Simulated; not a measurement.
# Li2Ti4S8, r2SCAN: a self-consistent calculation at fixed positions

Program: an electronic-structure code (development build), plane waves with its own PAW datasets. The cell is a known structure type with other elements put in, at an estimated volume. It was generated, and needn't be a real material.

## Input

Lengths are in Å, energies in eV and positions fractional. Keys for the starting density, mixing and convergence are left out.

```yaml
crystal:
  lattice:
    - [0.0, 5.094887, 5.094887]
    - [5.094887, 0.0, 5.094887]
    - [5.094887, 5.094887, 0.0]
  atoms:
    - { symbol: Li, position: [0.0, 0.0, 0.0] }
    - { symbol: Li, position: [0.25, 0.25, 0.25] }
    - { symbol: Ti, position: [0.625, 0.625, 0.625] }
    - { symbol: Ti, position: [0.125, 0.625, 0.625] }
    - { symbol: Ti, position: [0.625, 0.625, 0.125] }
    - { symbol: Ti, position: [0.625, 0.125, 0.625] }
    - { symbol: S, position: [0.39, 0.39, 0.39] }
    - { symbol: S, position: [0.42, 0.86, 0.86] }
    - { symbol: S, position: [0.39, 0.39, 0.83] }
    - { symbol: S, position: [0.86, 0.42, 0.86] }
    - { symbol: S, position: [0.83, 0.39, 0.39] }
    - { symbol: S, position: [0.86, 0.86, 0.86] }
    - { symbol: S, position: [0.39, 0.83, 0.39] }
    - { symbol: S, position: [0.86, 0.86, 0.42] }
kpoints:
  mp_grid: { grid: [3, 3, 3], shift: [0.0, 0.0, 0.0] }
magnetization:
  spin_polarized: false
scf:
  occupations: { method: fermi_dirac }
  lower_state_search: "off"
hamiltonian:
  pseudopotentials: { kind: paw }
  xc: r2scan
basis:
  ecutwfc: 500
```

## Result

- Free energy: -17695.7313 eV per cell, -1263.9808 eV per atom (its zero depends on the PAW datasets)
- Energy extrapolated to zero smearing: -17695.6332 eV per cell
- Valence electrons: 102
- k-points at the start of the run: 4
- Spin: not polarised

Electrons near each atom are the smooth valence density's integral over a sphere (radii in Å: Li 1.40, Ti 1.40, S 1.32). The spheres may overlap, only waves up to 11 Å⁻¹ are summed, and the values aren't ionic charges.

| Atom | Electrons |
|---|---|
| Li 1 | 2.73 |
| Li 2 | 2.73 |
| Ti 3 | 11.10 |
| Ti 4 | 11.10 |
| Ti 5 | 11.10 |
| Ti 6 | 11.10 |
| S 7 | 5.52 |
| S 8 | 5.52 |
| S 9 | 5.52 |
| S 10 | 5.52 |
| S 11 | 5.52 |
| S 12 | 5.52 |
| S 13 | 5.52 |
| S 14 | 5.52 |

Long-wave Fourier components of the smooth valence density, as its integral over the cell times exp(-iG·r), in electrons:

| h k l | d, Å | Re | Im |
|---|---|---|---|
| 1 1 1 | 5.883 | -15.8 | -15.8 |
| 0 0 1 | 5.883 | -15.8 | 15.8 |
| 0 1 0 | 5.883 | -15.8 | 15.8 |
| 1 0 0 | 5.883 | -15.8 | 15.8 |
| 1 1 2 | 3.603 | 4.96 | 0.00 |
| 1 2 1 | 3.603 | 4.96 | 0.00 |
| 1 -1 0 | 3.603 | 4.96 | 0.00 |
| 2 1 1 | 3.603 | 4.96 | 0.00 |
| 0 1 -1 | 3.603 | 4.96 | 0.00 |
| 1 0 -1 | 3.603 | 4.96 | 0.00 |
| 0 1 2 | 3.072 | 11.4 | 11.4 |
| 0 2 1 | 3.072 | 11.4 | 11.4 |
| 1 0 2 | 3.072 | 11.4 | 11.4 |
| 1 2 0 | 3.072 | 11.4 | 11.4 |

This state isn't known to be the ground state.
